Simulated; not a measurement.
# Ag2Y2, PBE: a self-consistent calculation at fixed positions

Program: an electronic-structure code (development build), plane waves with its own PAW datasets. The cell is strained, with displaced atoms. It was generated, and needn't be a real material.

## Input

Lengths are in Å, energies in eV and positions fractional. Keys for the starting density, mixing and convergence are left out.

```yaml
crystal:
  lattice:
    - [3.65339, 0.007912, -3.663293]
    - [0.006857, 3.664629, -0.001055]
    - [3.6608, 0.005802, 3.670703]
  atoms:
    - { symbol: Ag, position: [0.008499, 0.07703, 0.042938] }
    - { symbol: Ag, position: [0.505798, 0.983738, 0.506764] }
    - { symbol: "Y", position: [0.996761, 0.449423, 0.480842] }
    - { symbol: "Y", position: [0.498982, 0.475286, 0.945939] }
kpoints:
  mp_grid: { grid: [4, 5, 4], shift: [0.0, 0.5, 0.5] }
magnetization:
  spin_polarized: false
scf:
  occupations: { method: fermi_dirac }
  lower_state_search: "off"
hamiltonian:
  pseudopotentials: { kind: paw }
  xc: pbe
basis:
  ecutwfc: 420
```

## Result

- Free energy: -22879.3049 eV per cell, -5719.8262 eV per atom (its zero depends on the PAW datasets)
- Energy extrapolated to zero smearing: -22879.2532 eV per cell
- Valence electrons: 60
- k-points at the start of the run: 40
- Spin: not polarised

Electrons near each atom are the smooth valence density's integral over a sphere (radii in Å: Ag 1.40, Y 1.40). The spheres may overlap, only waves up to 11 Å⁻¹ are summed, and the values aren't ionic charges.

| Atom | Electrons |
|---|---|
| Ag 1 | 18.15 |
| Ag 2 | 18.13 |
| Y 3 | 8.86 |
| Y 4 | 8.83 |

Long-wave Fourier components of the smooth valence density, as the integral over the cell of the density times exp(-iG·r), in electrons:

| h k l | d, Å | Re | Im |
|---|---|---|---|
| 0 0 1 | 5.184 | -1.00 | -1.93 |
| 1 0 0 | 5.174 | -0.02 | -0.16 |
| 1 0 -1 | 3.667 | 16.0 | 5.93 |
| 0 1 0 | 3.665 | 14.6 | -8.23 |
| 1 0 1 | 3.657 | 15.6 | -8.78 |
| 0 1 1 | 2.996 | -3.31 | -9.62 |
| 1 1 0 | 2.995 | -1.56 | -8.19 |
| 0 1 -1 | 2.989 | -0.17 | -2.58 |
| 1 -1 0 | 2.986 | -0.88 | 7.76 |
| 1 1 1 | 2.594 | 26.5 | -3.82 |
| 1 1 -1 | 2.593 | 30.3 | -1.57 |
| 0 0 2 | 2.592 | 28.2 | -2.95 |
| 1 -1 -1 | 2.591 | 27.4 | 2.35 |
| 2 0 0 | 2.587 | 30.8 | -1.77 |

This state isn't known to be the ground state.
